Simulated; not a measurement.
# Li4Y2Br8, r2SCAN: a self-consistent calculation at fixed positions

Program: an electronic-structure code (development build), plane waves with its own PAW datasets. The cell is a known structure type with other elements put in, then strained and with its atoms displaced. It was generated, and needn't be a real material.

## Input

Lengths are in Å, energies in eV and positions fractional. Keys for the starting density, mixing and convergence are left out.

```yaml
crystal:
  lattice:
    - [-8.127194, -0.025807, 0.019357]
    - [3.692511, -4.170798, 5.447345]
    - [-3.718955, 4.129612, 5.434536]
  atoms:
    - { symbol: Li, position: [0.747204, 0.810856, 0.815133] }
    - { symbol: Li, position: [0.241574, 0.18261, 0.187246] }
    - { symbol: Li, position: [0.003511, 0.499599, 0.49796] }
    - { symbol: Li, position: [0.50662, 0.507556, 0.493249] }
    - { symbol: "Y", position: [0.496159, 0.00871, 0.496959] }
    - { symbol: "Y", position: [0.00517, 0.508683, 0.008291] }
    - { symbol: Br, position: [0.998308, 0.263808, 0.752271] }
    - { symbol: Br, position: [0.503021, 0.751143, 0.265297] }
    - { symbol: Br, position: [0.97177, 0.732043, 0.262373] }
    - { symbol: Br, position: [0.491403, 0.24229, 0.736705] }
    - { symbol: Br, position: [0.009014, 0.261285, 0.249686] }
    - { symbol: Br, position: [0.504575, 0.260334, 0.262631] }
    - { symbol: Br, position: [0.004195, 0.721156, 0.726557] }
    - { symbol: Br, position: [0.5043, 0.753666, 0.736892] }
kpoints:
  mp_grid: { grid: [3, 3, 3], shift: [0.0, 0.0, 0.5] }
magnetization:
  spin_polarized: false
scf:
  occupations: { method: fermi_dirac }
  lower_state_search: "off"
hamiltonian:
  pseudopotentials: { kind: paw }
  xc: r2scan
basis:
  ecutwfc: 500
```

## Result

- Free energy: -30904.8332 eV per cell, -2207.4881 eV per atom (its zero depends on the PAW datasets)
- Energy extrapolated to zero smearing: -30904.7582 eV per cell
- Valence electrons: 90
- k-points at the start of the run: 14
- Spin: not polarised

Electrons near each atom are the smooth valence density's integral over a sphere (radii in Å: Li 1.40, Y 1.40, Br 1.40). The spheres may overlap, only waves up to 11 Å⁻¹ are summed, and the values aren't ionic charges.

| Atom | Electrons |
|---|---|
| Li 1 | 2.92 |
| Li 2 | 3.08 |
| Li 3 | 2.58 |
| Li 4 | 2.55 |
| Y 5 | 9.02 |
| Y 6 | 8.98 |
| Br 7 | 6.16 |
| Br 8 | 6.18 |
| Br 9 | 6.19 |
| Br 10 | 6.19 |
| Br 11 | 6.26 |
| Br 12 | 6.25 |
| Br 13 | 6.24 |
| Br 14 | 6.23 |

Long-wave Fourier components of the smooth valence density, as its integral over the cell times exp(-iG·r), in electrons:

| h k l | d, Å | Re | Im |
|---|---|---|---|
| 0 1 0 | 6.635 | -5.61 | 0.03 |
| 0 0 1 | 6.588 | -6.28 | -0.82 |
| 1 0 1 | 6.508 | 15.4 | -0.46 |
| 1 -1 0 | 6.482 | -14.4 | -0.61 |
| 1 0 0 | 6.079 | -0.01 | 0.28 |
| 0 1 1 | 5.441 | -14.7 | 0.06 |
| 0 1 -1 | 4.162 | -5.72 | -0.93 |
| 1 1 1 | 4.072 | -2.76 | -0.30 |
| 2 -1 1 | 4.048 | -13.6 | -2.54 |
| 1 -1 -1 | 4.037 | 3.07 | 2.65 |
| 1 -2 0 | 3.893 | 3.29 | 0.42 |
| 1 0 2 | 3.885 | -3.17 | -2.58 |
| 1 1 0 | 3.634 | -19.3 | 0.18 |
| 1 0 -1 | 3.613 | 16.2 | 0.14 |

This state isn't known to be the ground state.
